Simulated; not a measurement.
# Pd3Bi3Ge3, PBE: a self-consistent calculation at fixed positions

Program: an electronic-structure code (development build), plane waves with its own PAW datasets. The cell is a known structure type with other elements put in, then strained and with its atoms displaced. It was generated, and needn't be a real material.

## Input

Lengths are in Å, energies in eV and positions fractional. Keys for the starting density, mixing and convergence are left out.

```yaml
crystal:
  lattice:
    - [7.614326, -0.190669, -0.005834]
    - [-3.972287, 6.120221, -0.039397]
    - [-0.003269, -0.027378, 4.048224]
  atoms:
    - { symbol: Pd, position: [0.235971, 0.992822, 0.455838] }
    - { symbol: Pd, position: [0.735192, 0.735302, 0.58879] }
    - { symbol: Pd, position: [0.995671, 0.232427, 0.538543] }
    - { symbol: Bi, position: [0.665963, 0.040512, 0.986462] }
    - { symbol: Bi, position: [0.419659, 0.407146, 0.909731] }
    - { symbol: Bi, position: [0.975685, 0.556068, 0.055542] }
    - { symbol: Ge, position: [0.335838, 0.638253, 0.506529] }
    - { symbol: Ge, position: [0.63615, 0.320448, 0.465784] }
    - { symbol: Ge, position: [0.997132, 0.992907, 0.995367] }
kpoints:
  mp_grid: { grid: [3, 3, 5], shift: [0.5, 0.0, 0.0] }
magnetization:
  spin_polarized: false
scf:
  occupations: { method: fermi_dirac }
  lower_state_search: "off"
hamiltonian:
  pseudopotentials: { kind: paw }
  xc: pbe
basis:
  ecutwfc: 420
```

## Result

- Free energy: -70992.1803 eV per cell, -7888.0200 eV per atom (its zero depends on the PAW datasets)
- Energy extrapolated to zero smearing: -70992.1108 eV per cell
- Valence electrons: 141
- k-points at the start of the run: 23
- Spin: not polarised

Electrons near each atom are the smooth valence density's integral over a sphere (radii in Å: Pd 1.40, Bi 1.40, Ge 1.40). The spheres may overlap, only waves up to 11 Å⁻¹ are summed, and the values aren't ionic charges.

| Atom | Electrons |
|---|---|
| Pd 1 | 17.21 |
| Pd 2 | 17.40 |
| Pd 3 | 17.36 |
| Bi 4 | 12.88 |
| Bi 5 | 12.96 |
| Bi 6 | 12.82 |
| Ge 7 | 12.84 |
| Ge 8 | 12.99 |
| Ge 9 | 13.05 |

Long-wave Fourier components of the smooth valence density, as its integral over the cell times exp(-iG·r), in electrons:

| h k l | d, Å | Re | Im |
|---|---|---|---|
| 1 -1 0 | 6.588 | 14.4 | 1.89 |
| 1 0 0 | 6.283 | 8.98 | 6.03 |
| 0 1 0 | 6.018 | 5.34 | -6.14 |
| 0 0 1 | 4.048 | -21.5 | 8.21 |
| 2 -1 0 | 3.803 | -1.27 | 6.81 |
| 1 -2 0 | 3.628 | 7.52 | -10.6 |
| 1 1 0 | 3.474 | 14.3 | -4.34 |
| 1 -1 1 | 3.458 | -11.5 | 15.8 |
| 1 -1 -1 | 3.440 | 9.87 | -14.1 |
| 1 0 -1 | 3.417 | 13.2 | 11.8 |
| 1 0 1 | 3.389 | 0.77 | 3.92 |
| 0 1 -1 | 3.381 | 5.13 | 2.44 |
| 0 1 1 | 3.337 | 1.12 | -3.95 |
| 2 -2 0 | 3.294 | -4.01 | -0.96 |

This state isn't known to be the ground state.
